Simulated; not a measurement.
# SmCd2, r2SCAN: a self-consistent calculation at fixed positions

Program: an electronic-structure code (development build), plane waves with its own PAW datasets. The cell matches entry 1524583 of the Crystallography Open Database, at 1.039 times its volume per atom.

## Input

Lengths are in Å, energies in eV and positions fractional. Keys for the starting density, mixing and convergence are left out.

```yaml
crystal:
  lattice:
    - [2.521203, 4.366852, 0.0]
    - [-2.521203, 4.366852, 0.0]
    - [0.0, 0.0, 3.502037]
  atoms:
    - { symbol: Sm, position: [0.0, 0.0, 0.0] }
    - { symbol: Cd, position: [0.3333, 0.3334, 0.43] }
    - { symbol: Cd, position: [0.6667, 0.6666, 0.57] }
kpoints:
  mp_grid: { grid: [4, 4, 5], shift: [0.0, 0.0, 0.0] }
magnetization:
  spin_polarized: false
scf:
  occupations: { method: fermi_dirac, width: 0.1445 }
  lower_state_search: standard
hamiltonian:
  pseudopotentials: { kind: paw }
  xc: r2scan
basis:
  ecutwfc: 500
```

## Result

- Free energy: -24790.6142 eV per cell, -8263.5381 eV per atom (its zero depends on the PAW datasets)
- Energy extrapolated to zero smearing: -24790.4487 eV per cell
- Valence electrons: 56
- k-points at the start of the run: 27
- Spin: not polarised

Electrons near each atom are the smooth valence density's integral over a sphere (radii in Å: Sm 1.40, Cd 1.40). The spheres may overlap, only waves up to 11 Å⁻¹ are summed, and the values aren't ionic charges.

| Atom | Electrons |
|---|---|
| Sm 1 | 13.68 |
| Cd 2 | 18.81 |
| Cd 3 | 18.81 |

Long-wave Fourier components of the smooth valence density, as its integral over the cell times exp(-iG·r), in electrons:

| h k l | d, Å | Re | Im |
|---|---|---|---|
| 1 0 0 | 4.367 | -4.88 | 0.00 |
| 1 1 0 | 4.367 | -4.88 | 0.00 |
| 0 1 0 | 4.367 | -4.89 | 0.00 |
| 0 0 1 | 3.502 | -17.0 | 0.00 |
| 1 0 1 | 2.732 | 9.98 | 0.00 |
| 1 0 -1 | 2.732 | 28.5 | 0.00 |
| 1 1 1 | 2.732 | 28.5 | 0.00 |
| 1 1 -1 | 2.732 | 9.98 | 0.00 |
| 0 1 1 | 2.732 | 9.99 | 0.00 |
| 0 1 -1 | 2.732 | 28.6 | 0.00 |
| 2 1 0 | 2.521 | 30.6 | 0.00 |
| 1 2 0 | 2.521 | 30.6 | 0.00 |
| 1 -1 0 | 2.521 | 30.6 | 0.00 |
| 2 0 0 | 2.183 | -4.21 | 0.00 |

This state isn't known to be the ground state.
